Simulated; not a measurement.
# YAuFe2O5, r2SCAN +U: a self-consistent calculation at fixed positions

Program: an electronic-structure code (development build), plane waves with its own PAW datasets. The cell is a known structure type with other elements put in, then strained and with its atoms displaced. It was generated, and needn't be a real material.

## Input

Lengths are in Å, energies in eV and positions fractional. Keys for the starting density, mixing and convergence are left out.

```yaml
crystal:
  lattice:
    - [3.752794, 0.037087, 0.030754]
    - [0.0369, 3.742289, -0.001348]
    - [0.059152, -0.002606, 7.248039]
  atoms:
    - { symbol: "Y", position: [0.971629, 0.986996, 0.512598] }
    - { symbol: Au, position: [0.000546, 0.012276, 0.998646] }
    - { symbol: Fe, position: [0.493279, 0.510275, 0.265872] }
    - { symbol: Fe, position: [0.508253, 0.491593, 0.745134] }
    - { symbol: O, position: [0.484792, 0.486083, 0.978249] }
    - { symbol: O, position: [0.523741, 0.976651, 0.33048] }
    - { symbol: O, position: [0.533442, 0.008895, 0.679504] }
    - { symbol: O, position: [0.993631, 0.512476, 0.313863] }
    - { symbol: O, position: [0.973557, 0.486079, 0.716005] }
kpoints:
  mp_grid: { grid: [5, 5, 3], shift: [0.0, 0.0, 0.0] }
magnetization:
  spin_polarized: true
scf:
  occupations: { method: fermi_dirac }
hamiltonian:
  pseudopotentials: { kind: paw }
  xc: r2scan
  hubbard:
    projectors: atomic
    sites: [{ species: Fe, l: d, u_eff: 1.78 }]
    double_counting: amf
basis:
  ecutwfc: 500
```

## Result

- Free energy: -28838.9645 eV per cell, -3204.3294 eV per atom (its zero depends on the PAW datasets)
- Energy extrapolated to zero smearing: -28838.9374 eV per cell
- Valence electrons: 92
- k-points at the start of the run: 38
- Spin: collinear
- Total spin moment of the cell: about 0.2 μB

Electrons near each atom are the smooth valence density's integral over a sphere (radii in Å: Y 1.40, Au 1.40, Fe 1.40, O 0.95). The spheres may overlap, only waves up to 11 Å⁻¹ are summed, and the values aren't ionic charges. The spin moments are the program's own, from other spheres that don't overlap.

| Atom | Electrons | Spin moment, μB |
|---|---|---|
| Y 1 | 9.27 | 0.00 |
| Au 2 | 17.58 | 0.03 |
| Fe 3 | 16.23 | -3.37 |
| Fe 4 | 17.18 | 3.18 |
| O 5 | 5.70 | 0.15 |
| O 6 | 5.83 | -0.18 |
| O 7 | 5.86 | 0.17 |
| O 8 | 5.79 | -0.18 |
| O 9 | 5.82 | 0.17 |

Long-wave Fourier components of the smooth valence density, as its integral over the cell times exp(-iG·r), in electrons:

| h k l | d, Å | Re | Im |
|---|---|---|---|
| 0 0 1 | 7.247 | 3.07 | 2.20 |
| 1 0 0 | 3.752 | -9.47 | 3.63 |
| 0 1 0 | 3.742 | -9.44 | -0.39 |
| 0 0 2 | 3.624 | -13.5 | 4.18 |
| 1 0 1 | 3.354 | 3.28 | -2.56 |
| 0 1 -1 | 3.326 | -0.80 | -2.01 |
| 0 1 1 | 3.324 | 5.27 | -2.42 |
| 1 0 -1 | 3.310 | 7.31 | -2.52 |
| 1 1 0 | 2.676 | 23.5 | 1.06 |
| 1 0 2 | 2.628 | 30.2 | -3.46 |
| 1 -1 0 | 2.624 | 23.2 | 2.28 |
| 0 1 -2 | 2.604 | 34.0 | 3.09 |
| 0 1 2 | 2.602 | 31.8 | -4.99 |
| 1 0 -2 | 2.585 | 28.4 | 0.77 |

This state isn't known to be the ground state.
